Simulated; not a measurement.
# FePN5, RPBE: a self-consistent calculation at fixed positions

Program: an electronic-structure code (development build), plane waves with its own PAW datasets. The cell is a known structure type with other elements put in, at an estimated volume. It was generated, and needn't be a real material.

## Input

Lengths are in Å, energies in eV and positions fractional. Keys for the starting density, mixing and convergence are left out.

```yaml
crystal:
  lattice:
    - [0.0, 0.0, 3.326986]
    - [3.473864, -2.900615, 1.663493]
    - [3.473864, 2.900615, -1.663493]
  atoms:
    - { symbol: Fe, position: [0.0, 0.0, 0.0], spin: 4.0 }
    - { symbol: P, position: [0.0, 0.5, 0.5] }
    - { symbol: "N", position: [0.0, 0.742, 0.742] }
    - { symbol: "N", position: [0.0, 0.258, 0.258] }
    - { symbol: "N", position: [0.5, 0.5, 0.5] }
    - { symbol: "N", position: [0.709, 0.791, 0.209] }
    - { symbol: "N", position: [0.291, 0.209, 0.791] }
kpoints:
  mp_grid: { grid: [6, 4, 4], shift: [0.0, 0.0, 0.0] }
magnetization:
  spin_polarized: true
  magnetic_field: 56.28
scf:
  occupations: { method: fermi_dirac, width: 0.0191 }
hamiltonian:
  pseudopotentials: { kind: paw }
  xc: rpbe
basis:
  ecutwfc: 420
```

## Result

- Free energy: -7162.3269 eV per cell, -1023.1896 eV per atom (its zero depends on the PAW datasets)
- Energy extrapolated to zero smearing: -7162.3245 eV per cell
- Valence electrons: 46
- k-points at the start of the run: 34
- Spin: collinear
- Total spin moment of the cell: about 1.7 μB

Electrons near each atom are the smooth valence density's integral over a sphere (radii in Å: Fe 1.40, P 1.39, N 1.02). The spheres may overlap, only waves up to 11 Å⁻¹ are summed, and the values aren't ionic charges. The spin moments are the program's own, from other spheres that don't overlap.

| Atom | Electrons | Spin moment, μB |
|---|---|---|
| Fe 1 | 16.85 | 0.33 |
| P 2 | 9.07 | -0.01 |
| N 3 | 4.84 | -0.01 |
| N 4 | 4.84 | -0.01 |
| N 5 | 5.08 | 0.25 |
| N 6 | 4.81 | 0.36 |
| N 7 | 4.81 | 0.36 |

Long-wave Fourier components of the smooth valence density, as its integral over the cell times exp(-iG·r), in electrons:

| h k l | d, Å | Re | Im |
|---|---|---|---|
| 0 0 1 | 4.453 | 7.98 | 0.00 |
| 0 1 0 | 4.453 | 7.98 | 0.00 |
| 0 1 1 | 3.474 | 18.1 | 0.00 |
| 1 0 -1 | 3.001 | 6.05 | 0.00 |
| 1 1 0 | 3.001 | 6.05 | 0.00 |
| 0 1 -1 | 2.901 | 16.7 | 0.00 |
| 1 0 0 | 2.886 | 14.1 | 0.00 |
| 1 1 -1 | 2.886 | 14.1 | 0.00 |
| 0 0 2 | 2.227 | 3.37 | 0.00 |
| 0 2 0 | 2.227 | 3.37 | 0.00 |
| 1 1 1 | 2.220 | 1.48 | 0.00 |
| 1 0 -2 | 2.220 | 1.47 | 0.00 |
| 1 2 0 | 2.220 | 1.47 | 0.00 |
| 1 -1 -1 | 2.220 | 1.48 | 0.00 |

This state isn't known to be the ground state.
